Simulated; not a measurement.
# Os8Zr4, a composed functional: a self-consistent calculation at fixed positions

Program: an electronic-structure code (development build), plane waves with its own PAW datasets. The cell matches entry 1539255 of the Crystallography Open Database, at 1.008 times its volume per atom.

## Input

Lengths are in Å, energies in eV and positions fractional. Keys for the starting density, mixing and convergence are left out.

```yaml
crystal:
  lattice:
    - [5.202027, 0.0, 0.0]
    - [-2.601013, 4.505092, 0.0]
    - [0.0, 0.0, 8.547405]
  atoms:
    - { symbol: Os, position: [0.833, 0.666, 0.25] }
    - { symbol: Os, position: [0.167, 0.833, 0.75] }
    - { symbol: Os, position: [0.334, 0.167, 0.25] }
    - { symbol: Os, position: [0.167, 0.334, 0.75] }
    - { symbol: Os, position: [0.833, 0.167, 0.25] }
    - { symbol: Os, position: [0.666, 0.833, 0.75] }
    - { symbol: Zr, position: [0.3333, 0.6667, 0.056] }
    - { symbol: Zr, position: [0.6666, 0.3333, 0.556] }
    - { symbol: Zr, position: [0.3333, 0.6667, 0.444] }
    - { symbol: Zr, position: [0.6667, 0.3334, 0.944] }
    - { symbol: Os, position: [0.0, 0.0, 0.0] }
    - { symbol: Os, position: [0.0, 0.0, 0.5] }
kpoints:
  mp_grid: { grid: [4, 4, 2], shift: [0.0, 0.0, 0.0] }
magnetization:
  spin_polarized: false
scf:
  occupations: { method: cold, width: 0.0748 }
  lower_state_search: "off"
hamiltonian:
  pseudopotentials: { kind: paw }
  xc: { exchange: { rpbe: 0.49, b88: 0.51 }, correlation: pbesol }
basis:
  ecutwfc: 420
```

## Result

- Free energy: -108217.4380 eV per cell, -9018.1198 eV per atom (its zero depends on the PAW datasets)
- Energy extrapolated to zero smearing: -108217.4400 eV per cell
- Valence electrons: 176
- k-points at the start of the run: 14
- Spin: not polarised

Electrons near each atom are the smooth valence density's integral over a sphere (radii in Å: Os 1.40, Zr 1.40). The spheres may overlap, only waves up to 11 Å⁻¹ are summed, and the values aren't ionic charges.

| Atom | Electrons |
|---|---|
| Os 1 | 15.18 |
| Os 2 | 15.18 |
| Os 3 | 15.18 |
| Os 4 | 15.18 |
| Os 5 | 15.18 |
| Os 6 | 15.18 |
| Zr 7 | 10.07 |
| Zr 8 | 10.07 |
| Zr 9 | 10.07 |
| Zr 10 | 10.07 |
| Os 11 | 15.18 |
| Os 12 | 15.18 |

Long-wave Fourier components of the smooth valence density, as its integral over the cell times exp(-iG·r), in electrons:

| h k l | d, Å | Re | Im |
|---|---|---|---|
| 0 1 0 | 4.505 | 19.7 | 0.00 |
| 1 0 0 | 4.505 | 19.7 | 0.00 |
| 1 -1 0 | 4.505 | 19.7 | -0.01 |
| 0 0 2 | 4.274 | -22.7 | 0.00 |
| 0 1 1 | 3.985 | -10.7 | 0.00 |
| 0 1 -1 | 3.985 | 10.6 | 0.00 |
| 1 0 1 | 3.985 | 10.7 | 0.00 |
| 1 0 -1 | 3.985 | -10.6 | 0.00 |
| 1 -1 1 | 3.985 | -10.7 | 0.00 |
| 1 -1 -1 | 3.985 | 10.7 | 0.00 |
| 0 1 2 | 3.100 | 0.25 | 0.00 |
| 0 1 -2 | 3.100 | 0.25 | 0.00 |
| 1 0 2 | 3.100 | 0.25 | 0.00 |
| 1 0 -2 | 3.100 | 0.25 | 0.00 |

This state isn't known to be the ground state.
